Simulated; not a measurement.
# Ba2Y2Ag2Te6Mg, a composed functional: a self-consistent calculation at fixed positions

Program: an electronic-structure code (development build), plane waves with its own PAW datasets. The cell is a crystal's, with a point defect. It was generated, and needn't be a real material.

## Input

Lengths are in Å, energies in eV and positions fractional. Keys for the starting density, mixing and convergence are left out.

```yaml
crystal:
  lattice:
    - [4.575879, 0.050135, -0.000134]
    - [2.204765, -7.453653, 0.023274]
    - [0.000338, 0.035621, -11.388175]
  atoms:
    - { symbol: Ba, position: [0.748885, 0.48285, 0.741743] }
    - { symbol: Ba, position: [0.241292, 0.506316, 0.243377] }
    - { symbol: "Y", position: [0.024205, 0.993789, 0.007395] }
    - { symbol: "Y", position: [0.993156, 0.996516, 0.507911] }
    - { symbol: Ag, position: [0.519181, 0.069321, 0.72136] }
    - { symbol: Ag, position: [0.558241, 0.925166, 0.253554] }
    - { symbol: Te, position: [0.421119, 0.270101, 0.934394] }
    - { symbol: Te, position: [0.703526, 0.726421, 0.434607] }
    - { symbol: Te, position: [0.60163, 0.746002, 0.060765] }
    - { symbol: Te, position: [0.343034, 0.262584, 0.566476] }
    - { symbol: Te, position: [0.143569, 0.865431, 0.750226] }
    - { symbol: Te, position: [0.987877, 0.142479, 0.264303] }
    - { symbol: Mg, position: [0.879841, 0.343276, 0.089477] }
kpoints:
  mp_grid: { grid: [4, 3, 2], shift: [0.5, 0.0, 0.0] }
magnetization:
  spin_polarized: false
scf:
  occupations: { method: fermi_dirac, width: 0.0441 }
  lower_state_search: "off"
hamiltonian:
  pseudopotentials: { kind: paw }
  xc: { exchange: { b88: 0.43, pbe: 0.57 }, correlation: lda }
basis:
  ecutwfc: 420
```

## Result

- Free energy: -79385.6099 eV per cell, -6106.5854 eV per atom (its zero depends on the PAW datasets)
- Energy extrapolated to zero smearing: -79385.5906 eV per cell
- Valence electrons: 186
- k-points at the start of the run: 12
- Spin: not polarised

Electrons near each atom are the smooth valence density's integral over a sphere (radii in Å: Ba 1.40, Y 1.40, Ag 1.40, Te 1.40, Mg 1.40). The spheres may overlap, only waves up to 11 Å⁻¹ are summed, and the values aren't ionic charges.

| Atom | Electrons |
|---|---|
| Ba 1 | 7.37 |
| Ba 2 | 7.43 |
| Y 3 | 8.98 |
| Y 4 | 8.88 |
| Ag 5 | 18.41 |
| Ag 6 | 18.29 |
| Te 7 | 14.29 |
| Te 8 | 14.33 |
| Te 9 | 14.35 |
| Te 10 | 14.47 |
| Te 11 | 14.34 |
| Te 12 | 14.42 |
| Mg 13 | 9.24 |

Long-wave Fourier components of the smooth valence density, as its integral over the cell times exp(-iG·r), in electrons:

| h k l | d, Å | Re | Im |
|---|---|---|---|
| 0 0 1 | 11.388 | 3.21 | -4.82 |
| 0 1 0 | 7.477 | 42.6 | -7.53 |
| 0 1 -1 | 6.268 | -19.6 | -6.83 |
| 0 1 1 | 6.232 | 5.63 | -0.52 |
| 0 0 2 | 5.694 | -15.1 | -13.2 |
| 0 1 -2 | 4.544 | -13.9 | -1.38 |
| 0 1 2 | 4.516 | -29.4 | -2.89 |
| 1 0 0 | 4.402 | -20.0 | 6.53 |
| 1 1 0 | 4.348 | -23.5 | -7.69 |
| 1 0 1 | 4.109 | 17.3 | -8.22 |
| 1 0 -1 | 4.104 | -21.9 | 12.7 |
| 1 1 -1 | 4.065 | 35.3 | -16.5 |
| 1 1 1 | 4.060 | -12.9 | -1.43 |
| 0 0 3 | 3.796 | 11.8 | -5.57 |

This state isn't known to be the ground state.
